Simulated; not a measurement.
# K2O8S2N, PBE: a self-consistent calculation at fixed positions

Program: an electronic-structure code (development build), plane waves with its own PAW datasets. The cell is a crystal's, with a point defect. It was generated, and needn't be a real material.

## Input

Lengths are in Å, energies in eV and positions fractional. Keys for the starting density, mixing and convergence are left out.

```yaml
crystal:
  lattice:
    - [5.27969, 0.01461, -0.012426]
    - [-1.52332, 6.886207, -0.004466]
    - [-0.033759, -1.672825, 5.301407]
  atoms:
    - { symbol: K, position: [0.193534, 0.808547, 0.486225] }
    - { symbol: K, position: [0.817556, 0.194592, 0.514907] }
    - { symbol: O, position: [0.082981, 0.088745, 0.068806] }
    - { symbol: O, position: [0.90985, 0.908934, 0.928323] }
    - { symbol: O, position: [0.305679, 0.229277, 0.699881] }
    - { symbol: O, position: [0.690436, 0.769564, 0.296088] }
    - { symbol: O, position: [0.532437, 0.234282, 0.091356] }
    - { symbol: O, position: [0.462049, 0.76345, 0.902753] }
    - { symbol: O, position: [0.210979, 0.452955, 0.107325] }
    - { symbol: O, position: [0.787566, 0.550553, 0.894568] }
    - { symbol: S, position: [0.261896, 0.240951, 0.021496] }
    - { symbol: S, position: [0.7432, 0.759333, 0.98047] }
    - { symbol: "N", position: [0.739112, 0.44326, 0.179953] }
kpoints:
  mp_grid: { grid: [4, 3, 4], shift: [0.5, 0.5, 0.0] }
magnetization:
  spin_polarized: false
scf:
  occupations: { method: fermi_dirac }
  lower_state_search: "off"
hamiltonian:
  pseudopotentials: { kind: paw }
  xc: pbe
basis:
  ecutwfc: 420
```

## Result

- Free energy: -9784.8101 eV per cell, -752.6777 eV per atom (its zero depends on the PAW datasets)
- Energy extrapolated to zero smearing: -9784.7189 eV per cell
- Valence electrons: 83
- k-points at the start of the run: 24
- Spin: not polarised

Electrons near each atom are the smooth valence density's integral over a sphere (radii in Å: K 1.40, O 0.95, S 1.32, N 1.02). The spheres may overlap, only waves up to 11 Å⁻¹ are summed, and the values aren't ionic charges.

| Atom | Electrons |
|---|---|
| K 1 | 7.84 |
| K 2 | 7.84 |
| O 3 | 6.32 |
| O 4 | 6.38 |
| O 5 | 5.58 |
| O 6 | 5.58 |
| O 7 | 5.92 |
| O 8 | 5.79 |
| O 9 | 5.81 |
| O 10 | 5.84 |
| S 11 | 9.60 |
| S 12 | 9.77 |
| N 13 | 4.38 |

Long-wave Fourier components of the smooth valence density, as its integral over the cell times exp(-iG·r), in electrons:

| h k l | d, Å | Re | Im |
|---|---|---|---|
| 0 1 0 | 6.569 | 2.65 | -1.27 |
| 0 0 1 | 5.299 | 20.1 | -3.59 |
| 1 0 0 | 5.143 | 1.69 | 3.84 |
| 0 1 -1 | 4.913 | -4.42 | -3.99 |
| 1 -1 0 | 4.583 | 14.0 | -3.20 |
| 1 0 -1 | 3.841 | -6.32 | 1.74 |
| 1 -1 1 | 3.740 | 19.9 | -0.49 |
| 1 1 0 | 3.667 | -2.25 | -3.89 |
| 0 1 1 | 3.624 | -5.93 | 3.05 |
| 1 0 1 | 3.557 | 1.09 | 1.83 |
| 1 1 -1 | 3.391 | -14.1 | 0.53 |
| 0 2 0 | 3.284 | -17.6 | 2.14 |
| 0 2 -1 | 3.268 | 5.10 | 3.31 |
| 1 -1 -1 | 3.245 | 14.8 | -2.27 |

This state isn't known to be the ground state.
